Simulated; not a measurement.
# Rh4SrNaB4, a composed functional: a self-consistent calculation at fixed positions

Program: an electronic-structure code (development build), plane waves with its own PAW datasets. The cell is a crystal's, with a point defect. It was generated, and needn't be a real material.

## Input

Lengths are in Å, energies in eV and positions fractional. Keys for the starting density, mixing and convergence are left out.

```yaml
crystal:
  lattice:
    - [-0.002859, 4.738963, 3.017849]
    - [0.002508, -4.729363, 3.002784]
    - [5.373693, -0.007846, -3.010629]
  atoms:
    - { symbol: Rh, position: [0.385945, 0.388247, 0.751001] }
    - { symbol: Rh, position: [0.614545, 0.616183, 0.246959] }
    - { symbol: Rh, position: [0.364156, 0.872671, 0.752411] }
    - { symbol: Rh, position: [0.125681, 0.63783, 0.24452] }
    - { symbol: Sr, position: [0.983726, 0.988444, 0.982843] }
    - { symbol: Na, position: [0.740177, 0.243237, 0.480671] }
    - { symbol: B, position: [0.310232, 0.649682, 0.979576] }
    - { symbol: B, position: [0.675017, 0.327923, 0.002533] }
    - { symbol: B, position: [0.418313, 0.577998, 0.514946] }
    - { symbol: B, position: [0.086076, 0.939666, 0.513345] }
kpoints:
  mp_grid: { grid: [4, 4, 4], shift: [0.5, 0.5, 0.0] }
magnetization:
  spin_polarized: false
scf:
  occupations: { method: methfessel_paxton, width: 0.1686 }
  lower_state_search: "off"
hamiltonian:
  pseudopotentials: { kind: paw }
  xc: { exchange: r2scan, correlation: pbe }
basis:
  ecutwfc: 500
```

## Result

- Free energy: -31332.5846 eV per cell, -3133.2585 eV per atom (its zero depends on the PAW datasets)
- Energy extrapolated to zero smearing: -31332.5846 eV per cell
- Valence electrons: 99
- k-points at the start of the run: 32
- Spin: not polarised

Electrons near each atom are the smooth valence density's integral over a sphere (radii in Å: Rh 1.40, Sr 1.40, Na 1.40, B 1.15). The spheres may overlap, only waves up to 11 Å⁻¹ are summed, and the values aren't ionic charges.

| Atom | Electrons |
|---|---|
| Rh 1 | 16.79 |
| Rh 2 | 16.53 |
| Rh 3 | 16.70 |
| Rh 4 | 16.56 |
| Sr 5 | 8.07 |
| Na 6 | 8.27 |
| B 7 | 3.01 |
| B 8 | 2.90 |
| B 9 | 2.95 |
| B 10 | 2.87 |

Long-wave Fourier components of the smooth valence density, as its integral over the cell times exp(-iG·r), in electrons:

| h k l | d, Å | Re | Im |
|---|---|---|---|
| 0 0 1 | 5.373 | 0.63 | 0.49 |
| 1 -1 0 | 4.734 | -0.68 | -1.23 |
| 1 0 -1 | 4.600 | -14.7 | 12.9 |
| 1 0 0 | 4.597 | -15.6 | -14.0 |
| 0 1 0 | 4.589 | -15.2 | 15.2 |
| 0 1 -1 | 4.587 | -13.7 | -12.1 |
| 1 -1 -1 | 3.554 | 8.92 | -1.30 |
| 1 -1 1 | 3.550 | 7.70 | 1.71 |
| 1 1 -1 | 3.010 | -2.09 | 0.28 |
| 1 0 -2 | 2.930 | 19.7 | 20.6 |
| 1 0 1 | 2.928 | 19.0 | -18.9 |
| 0 1 1 | 2.927 | 15.5 | 20.5 |
| 0 1 -2 | 2.926 | 16.5 | -22.6 |
| 2 -1 -1 | 2.709 | -5.69 | -4.54 |

This state isn't known to be the ground state.
